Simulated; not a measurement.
# AgRhRb2F6, r2SCAN: a self-consistent calculation at fixed positions

Program: an electronic-structure code (development build), plane waves with its own PAW datasets. The cell is a known structure type with other elements put in, then strained and with its atoms displaced. It was generated, and needn't be a real material.

## Input

Lengths are in Å, energies in eV and positions fractional. Keys for the starting density, mixing and convergence are left out.

```yaml
crystal:
  lattice:
    - [-0.037782, 4.369617, 4.391208]
    - [4.279498, 0.006205, 4.347221]
    - [4.373342, 4.419475, -0.087639]
  atoms:
    - { symbol: Ag, position: [0.473425, 0.517074, 0.504456] }
    - { symbol: Rh, position: [0.008546, 0.990647, 0.999314] }
    - { symbol: Rb, position: [0.269676, 0.278672, 0.215949] }
    - { symbol: Rb, position: [0.729563, 0.741048, 0.789339] }
    - { symbol: F, position: [0.771293, 0.209631, 0.258414] }
    - { symbol: F, position: [0.235081, 0.775287, 0.260396] }
    - { symbol: F, position: [0.241085, 0.771978, 0.760082] }
    - { symbol: F, position: [0.76816, 0.218969, 0.755118] }
    - { symbol: F, position: [0.24256, 0.216293, 0.746847] }
    - { symbol: F, position: [0.751853, 0.763138, 0.254844] }
kpoints:
  mp_grid: { grid: [4, 4, 4], shift: [0.5, 0.5, 0.0] }
magnetization:
  spin_polarized: false
scf:
  occupations: { method: fermi_dirac }
  lower_state_search: "off"
hamiltonian:
  pseudopotentials: { kind: paw }
  xc: r2scan
basis:
  ecutwfc: 500
```

## Result

- Free energy: -25438.2253 eV per cell, -2543.8225 eV per atom (its zero depends on the PAW datasets)
- Energy extrapolated to zero smearing: -25438.2250 eV per cell
- Valence electrons: 96
- k-points at the start of the run: 32
- Spin: not polarised

Electrons near each atom are the smooth valence density's integral over a sphere (radii in Å: Ag 1.40, Rh 1.40, Rb 1.40, F 0.96). The spheres may overlap, only waves up to 11 Å⁻¹ are summed, and the values aren't ionic charges.

| Atom | Electrons |
|---|---|
| Ag 1 | 17.92 |
| Rh 2 | 16.07 |
| Rb 3 | 7.45 |
| Rb 4 | 7.45 |
| F 5 | 6.69 |
| F 6 | 6.71 |
| F 7 | 6.73 |
| F 8 | 6.68 |
| F 9 | 6.70 |
| F 10 | 6.69 |

Long-wave Fourier components of the smooth valence density, as its integral over the cell times exp(-iG·r), in electrons:

| h k l | d, Å | Re | Im |
|---|---|---|---|
| 0 0 1 | 5.150 | 0.34 | 0.44 |
| 1 0 0 | 5.073 | -0.64 | -3.42 |
| 1 1 1 | 5.015 | 0.82 | -0.20 |
| 0 1 0 | 5.005 | 3.11 | 2.91 |
| 1 1 0 | 4.411 | 29.8 | 1.00 |
| 1 0 1 | 4.391 | 29.1 | 1.32 |
| 0 1 1 | 4.344 | 29.0 | 0.05 |
| 1 0 -1 | 3.143 | 20.6 | 2.02 |
| 0 1 -1 | 3.127 | 20.8 | -1.05 |
| 1 1 2 | 3.108 | 21.0 | 2.28 |
| 2 1 1 | 3.097 | 21.1 | 0.12 |
| 1 -1 0 | 3.069 | 21.3 | 3.66 |
| 1 2 1 | 3.050 | 21.5 | -3.32 |
| 1 1 -1 | 2.688 | -7.23 | -1.06 |

This state isn't known to be the ground state.
